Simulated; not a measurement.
# K2S2Rb2, r2SCAN: a self-consistent calculation at fixed positions

Program: an electronic-structure code (development build), plane waves with its own PAW datasets. The cell is a known structure type with other elements put in, at an estimated volume, with no exact symmetry. It was generated, and needn't be a real material.

## Input

Lengths are in Å, energies in eV and positions fractional. Keys for the starting density, mixing and convergence are left out.

```yaml
crystal:
  lattice:
    - [4.82715848, 0.01149106, -0.0018924]
    - [0.01149106, 4.91234665, -0.00163623]
    - [-0.00310337, -0.00268418, 8.20853597]
  atoms:
    - { symbol: K, position: [0.958615, 0.024516, 0.001122] }
    - { symbol: K, position: [0.52268, 0.538789, 0.038799] }
    - { symbol: S, position: [0.00088, 0.443726, 0.195313] }
    - { symbol: S, position: [0.556878, 0.949931, 0.826718] }
    - { symbol: Rb, position: [0.987201, 0.588339, 0.663931] }
    - { symbol: Rb, position: [0.542835, 0.044632, 0.352007] }
kpoints:
  mp_grid: { grid: [4, 4, 3], shift: [0.5, 0.5, 0.5] }
magnetization:
  spin_polarized: false
scf:
  occupations: { method: fermi_dirac }
  lower_state_search: "off"
hamiltonian:
  pseudopotentials: { kind: paw }
  xc: r2scan
basis:
  ecutwfc: 500
```

## Result

- Free energy: -11457.5102 eV per cell, -1909.5850 eV per atom (its zero depends on the PAW datasets)
- Energy extrapolated to zero smearing: -11457.5102 eV per cell
- Valence electrons: 48
- k-points at the start of the run: 24
- Spin: not polarised

Electrons near each atom are the smooth valence density's integral over a sphere (radii in Å: K 1.40, S 1.32, Rb 1.40). The spheres may overlap, only waves up to 11 Å⁻¹ are summed, and the values aren't ionic charges.

| Atom | Electrons |
|---|---|
| K 1 | 8.11 |
| K 2 | 8.02 |
| S 3 | 5.37 |
| S 4 | 5.40 |
| Rb 5 | 7.47 |
| Rb 6 | 7.46 |

Long-wave Fourier components of the smooth valence density, as the integral over the cell of the density times exp(-iG·r), in electrons:

| h k l | d, Å | Re | Im |
|---|---|---|---|
| 0 0 1 | 8.209 | 11.8 | -1.87 |
| 0 1 0 | 4.912 | 0.89 | 2.04 |
| 1 0 0 | 4.827 | 0.36 | 6.54 |
| 0 1 -1 | 4.216 | 6.20 | -0.22 |
| 0 1 1 | 4.214 | -6.08 | 0.27 |
| 1 0 -1 | 4.162 | 0.26 | -1.18 |
| 1 0 1 | 4.160 | -0.31 | 5.26 |
| 0 0 2 | 4.104 | 1.89 | -1.85 |
| 1 1 0 | 3.451 | -4.22 | 2.24 |
| 1 -1 0 | 3.435 | -3.79 | 3.16 |
| 1 1 -1 | 3.183 | 13.6 | -2.54 |
| 1 1 1 | 3.180 | 10.7 | -5.72 |
| 1 -1 -1 | 3.169 | 10.9 | 5.50 |
| 1 -1 1 | 3.169 | 14.3 | 4.95 |

This state isn't known to be the ground state.
